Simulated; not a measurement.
# I3KAs, HSE06: a self-consistent calculation at fixed positions

Program: an electronic-structure code (development build), plane waves with its own PAW datasets. The cell is a known structure type with other elements put in, at an estimated volume. It was generated, and needn't be a real material.

## Input

Lengths are in Å, energies in eV and positions fractional. Keys for the starting density, mixing and convergence are left out.

```yaml
crystal:
  lattice:
    - [4.177134, 2.411665, 3.534937]
    - [-4.177134, 2.411665, 3.534937]
    - [0.0, -4.82334, 3.534937]
  atoms:
    - { symbol: I, position: [0.50693, 0.99874, 0.50693] }
    - { symbol: I, position: [0.50693, 0.50693, 0.99874] }
    - { symbol: I, position: [0.99874, 0.50693, 0.50693] }
    - { symbol: K, position: [0.01, 0.01, 0.01] }
    - { symbol: As, position: [0.53943, 0.53943, 0.53943] }
kpoints:
  mp_grid: { grid: [2, 2, 2], shift: [0, 0, 0] }
magnetization:
  spin_polarized: false
scf:
  occupations: { method: fermi_dirac, width: 0.0524 }
hamiltonian:
  pseudopotentials: { kind: paw }
  xc: hse06
basis:
  ecutwfc: 420
```

## Result

The hybrid ran on the mesh above. Its free energy and density were then corrected to a 3×3×3 mesh, by adding the change that a PBE run showed between the two meshes.

- Free energy: -28950.7928 eV per cell, -5790.1586 eV per atom (its zero depends on the PAW datasets)
- Valence electrons: 75
- k-points at the start of the run: 4
- Spin: not polarised

Electrons near each atom are the smooth valence density's integral over a sphere (radii in Å: I 1.40, K 1.40, As 1.40). The spheres may overlap, only waves up to 11 Å⁻¹ are summed, and the values aren't ionic charges.

| Atom | Electrons |
|---|---|
| I 1 | 15.07 |
| I 2 | 15.07 |
| I 3 | 15.07 |
| K 4 | 7.74 |
| As 5 | 13.70 |

Long-wave Fourier components of the smooth valence density, as its integral over the cell times exp(-iG·r), in electrons:

| h k l | d, Å | Re | Im |
|---|---|---|---|
| 0 0 1 | 5.977 | -20.2 | 4.16 |
| 1 0 0 | 5.977 | -20.2 | 4.16 |
| 0 1 0 | 5.977 | -20.2 | 4.16 |
| 1 0 1 | 4.277 | 3.76 | -6.66 |
| 1 1 0 | 4.277 | 3.76 | -6.66 |
| 0 1 1 | 4.277 | 3.76 | -6.66 |
| 0 1 -1 | 4.177 | 5.35 | 0.00 |
| 1 0 -1 | 4.177 | 5.35 | 0.00 |
| 1 -1 0 | 4.177 | 5.35 | 0.00 |
| 1 1 1 | 3.535 | 32.0 | 3.61 |
| 1 1 -1 | 3.424 | 28.7 | 1.43 |
| 1 -1 1 | 3.424 | 28.7 | 1.43 |
| 1 -1 -1 | 3.424 | 28.7 | -1.43 |
| 0 0 2 | 2.988 | 43.8 | -6.90 |

This state isn't known to be the ground state.
